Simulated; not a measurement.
# RePb3, r2SCAN: a self-consistent calculation at fixed positions

Program: an electronic-structure code (development build), plane waves with its own PAW datasets. The cell is a known structure type with other elements put in, at an estimated volume. It was generated, and needn't be a real material.

## Input

Lengths are in Å, energies in eV and positions fractional. Keys for the starting density, mixing and convergence are left out.

```yaml
crystal:
  lattice:
    - [5.2967528, 0.0, 0.0]
    - [0.0, 5.2967528, 0.0]
    - [0.0, 0.0, 5.2967528]
  atoms:
    - { symbol: Re, position: [0.0, 0.0, 0.0] }
    - { symbol: Pb, position: [0.5, 0.0, 0.0] }
    - { symbol: Pb, position: [0.0, 0.5, 0.0] }
    - { symbol: Pb, position: [0.0, 0.0, 0.5] }
kpoints:
  mp_grid: { grid: [4, 4, 4], shift: [0.5, 0.5, 0.5] }
magnetization:
  spin_polarized: false
scf:
  occupations: { method: fermi_dirac }
  lower_state_search: "off"
hamiltonian:
  pseudopotentials: { kind: paw }
  xc: r2scan
basis:
  ecutwfc: 500
```

## Result

- Free energy: -46640.8630 eV per cell, -11660.2158 eV per atom (its zero depends on the PAW datasets)
- Energy extrapolated to zero smearing: -46640.8124 eV per cell
- Valence electrons: 57
- k-points at the start of the run: 4
- Spin: not polarised

Electrons near each atom are the smooth valence density's integral over a sphere (radii in Å: Re 1.40, Pb 1.40). The spheres may overlap, only waves up to 11 Å⁻¹ are summed, and the values aren't ionic charges.

| Atom | Electrons |
|---|---|
| Re 1 | 13.82 |
| Pb 2 | 12.10 |
| Pb 3 | 12.10 |
| Pb 4 | 12.10 |

Long-wave Fourier components of the smooth valence density, as its integral over the cell times exp(-iG·r), in electrons:

| h k l | d, Å | Re | Im |
|---|---|---|---|
| 0 0 1 | 5.297 | 23.5 | 0.00 |
| 0 1 0 | 5.297 | 23.5 | 0.00 |
| 1 0 0 | 5.297 | 23.5 | 0.00 |
| 0 1 1 | 3.745 | 1.15 | 0.00 |
| 0 1 -1 | 3.745 | 1.15 | 0.00 |
| 1 0 1 | 3.745 | 1.15 | 0.00 |
| 1 0 -1 | 3.745 | 1.15 | 0.00 |
| 1 1 0 | 3.745 | 1.15 | 0.00 |
| 1 -1 0 | 3.745 | 1.15 | 0.00 |
| 1 1 1 | 3.058 | -14.5 | 0.00 |
| 1 1 -1 | 3.058 | -14.5 | 0.00 |
| 1 -1 1 | 3.058 | -14.5 | 0.00 |
| 1 -1 -1 | 3.058 | -14.5 | 0.00 |
| 0 0 2 | 2.648 | 26.3 | 0.00 |

This state isn't known to be the ground state.
